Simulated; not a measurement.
# Ir2Ag2Sr, r2SCAN: a self-consistent calculation at fixed positions

Program: an electronic-structure code (development build), plane waves with its own PAW datasets. The cell is a known structure type with other elements put in, at an estimated volume. It was generated, and needn't be a real material.

## Input

Lengths are in Å, energies in eV and positions fractional. Keys for the starting density, mixing and convergence are left out.

```yaml
crystal:
  lattice:
    - [0.0, 4.41055176, 0.0]
    - [4.41055176, 0.0, 0.0]
    - [2.20527638, 2.20527638, -5.37690934]
  atoms:
    - { symbol: Ir, position: [0.386, 0.386, 0.228] }
    - { symbol: Ir, position: [0.614, 0.614, 0.772] }
    - { symbol: Ag, position: [0.75, 0.25, 0.5] }
    - { symbol: Ag, position: [0.25, 0.75, 0.5] }
    - { symbol: Sr, position: [0.0, 0.0, 0.0] }
kpoints:
  mp_grid: { grid: [5, 5, 4], shift: [0.0, 0.0, 0.0] }
magnetization:
  spin_polarized: false
scf:
  occupations: { method: fermi_dirac, width: 0.0488 }
  lower_state_search: "off"
hamiltonian:
  pseudopotentials: { kind: paw }
  xc: r2scan
basis:
  ecutwfc: 500
```

## Result

- Free energy: -42659.1401 eV per cell, -8531.8280 eV per atom (its zero depends on the PAW datasets)
- Energy extrapolated to zero smearing: -42659.1146 eV per cell
- Valence electrons: 82
- k-points at the start of the run: 33
- Spin: not polarised

Electrons near each atom are the smooth valence density's integral over a sphere (radii in Å: Ir 1.40, Ag 1.40, Sr 1.40). The spheres may overlap, only waves up to 11 Å⁻¹ are summed, and the values aren't ionic charges.

| Atom | Electrons |
|---|---|
| Ir 1 | 16.00 |
| Ir 2 | 16.00 |
| Ag 3 | 18.26 |
| Ag 4 | 18.26 |
| Sr 5 | 8.02 |

Long-wave Fourier components of the smooth valence density, as its integral over the cell times exp(-iG·r), in electrons:

| h k l | d, Å | Re | Im |
|---|---|---|---|
| 0 0 1 | 5.377 | -21.6 | 0.00 |
| 0 1 1 | 4.081 | -12.8 | 0.00 |
| 1 0 1 | 4.081 | -12.8 | 0.00 |
| 0 1 0 | 4.081 | -12.8 | 0.00 |
| 1 0 0 | 4.081 | -12.8 | 0.00 |
| 1 -1 0 | 3.119 | -0.55 | 0.00 |
| 1 1 1 | 3.119 | -0.55 | 0.00 |
| 0 1 2 | 2.782 | 14.3 | 0.00 |
| 0 1 -1 | 2.782 | 14.3 | 0.00 |
| 1 0 2 | 2.782 | 14.3 | 0.00 |
| 1 0 -1 | 2.782 | 14.3 | 0.00 |
| 1 -1 1 | 2.698 | 29.7 | 0.00 |
| 1 -1 -1 | 2.698 | 29.7 | 0.00 |
| 1 1 0 | 2.698 | 29.7 | 0.00 |

This state isn't known to be the ground state.
